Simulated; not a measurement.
# Ga2CdS4, a composed functional: a self-consistent calculation at fixed positions

Program: an electronic-structure code (development build), plane waves with its own PAW datasets. The cell is strained, with displaced atoms. It was generated, and needn't be a real material.

## Input

Lengths are in Å, energies in eV and positions fractional. Keys for the starting density, mixing and convergence are left out.

```yaml
crystal:
  lattice:
    - [0.034608, 5.827392, -0.014559]
    - [5.653061, 0.034608, 0.001542]
    - [2.842441, 2.944152, -5.043415]
  atoms:
    - { symbol: Ga, position: [0.464452, 0.487934, 0.038848] }
    - { symbol: Ga, position: [0.7692, 0.245526, 0.476285] }
    - { symbol: Cd, position: [0.995853, 0.008075, 0.947699] }
    - { symbol: S, position: [0.363195, 0.379894, 0.737102] }
    - { symbol: S, position: [0.576263, 0.119639, 0.282852] }
    - { symbol: S, position: [0.875525, 0.853141, 0.69487] }
    - { symbol: S, position: [0.140273, 0.643528, 0.262829] }
kpoints:
  mp_grid: { grid: [4, 4, 4], shift: [0.0, 0.0, 0.5] }
magnetization:
  spin_polarized: false
scf:
  occupations: { method: fermi_dirac }
  lower_state_search: "off"
hamiltonian:
  pseudopotentials: { kind: paw }
  xc: { exchange: r2scan, correlation: pbe }
basis:
  ecutwfc: 500
```

## Result

- Free energy: -19475.8029 eV per cell, -2782.2576 eV per atom (its zero depends on the PAW datasets)
- Energy extrapolated to zero smearing: -19475.8029 eV per cell
- Valence electrons: 70
- k-points at the start of the run: 32
- Spin: not polarised

Electrons near each atom are the smooth valence density's integral over a sphere (radii in Å: Ga 1.40, Cd 1.40, S 1.32). The spheres may overlap, only waves up to 11 Å⁻¹ are summed, and the values aren't ionic charges.

| Atom | Electrons |
|---|---|
| Ga 1 | 12.01 |
| Ga 2 | 11.93 |
| Cd 3 | 18.70 |
| S 4 | 5.31 |
| S 5 | 5.35 |
| S 6 | 5.35 |
| S 7 | 5.33 |

Long-wave Fourier components of the smooth valence density, as the integral over the cell of the density times exp(-iG·r), in electrons:

| h k l | d, Å | Re | Im |
|---|---|---|---|
| 1 0 1 | 5.055 | 4.00 | -4.69 |
| 0 0 1 | 5.037 | 12.6 | 1.10 |
| 1 0 0 | 5.033 | 6.60 | 7.18 |
| 0 1 0 | 4.931 | 6.16 | -11.7 |
| 0 1 1 | 4.928 | 2.64 | 15.4 |
| 1 1 1 | 4.082 | 15.2 | 1.81 |
| 1 -1 0 | 4.033 | 15.7 | 3.00 |
| 1 1 2 | 3.176 | 30.9 | -2.11 |
| 1 1 0 | 3.166 | 31.1 | 12.9 |
| 1 -1 1 | 3.154 | 30.0 | 15.9 |
| 1 -1 -1 | 3.142 | 31.1 | -13.5 |
| 1 0 2 | 2.916 | 1.52 | 19.1 |
| 2 0 1 | 2.913 | 20.2 | 4.15 |
| 1 0 -1 | 2.903 | 2.77 | -17.5 |

This state isn't known to be the ground state.
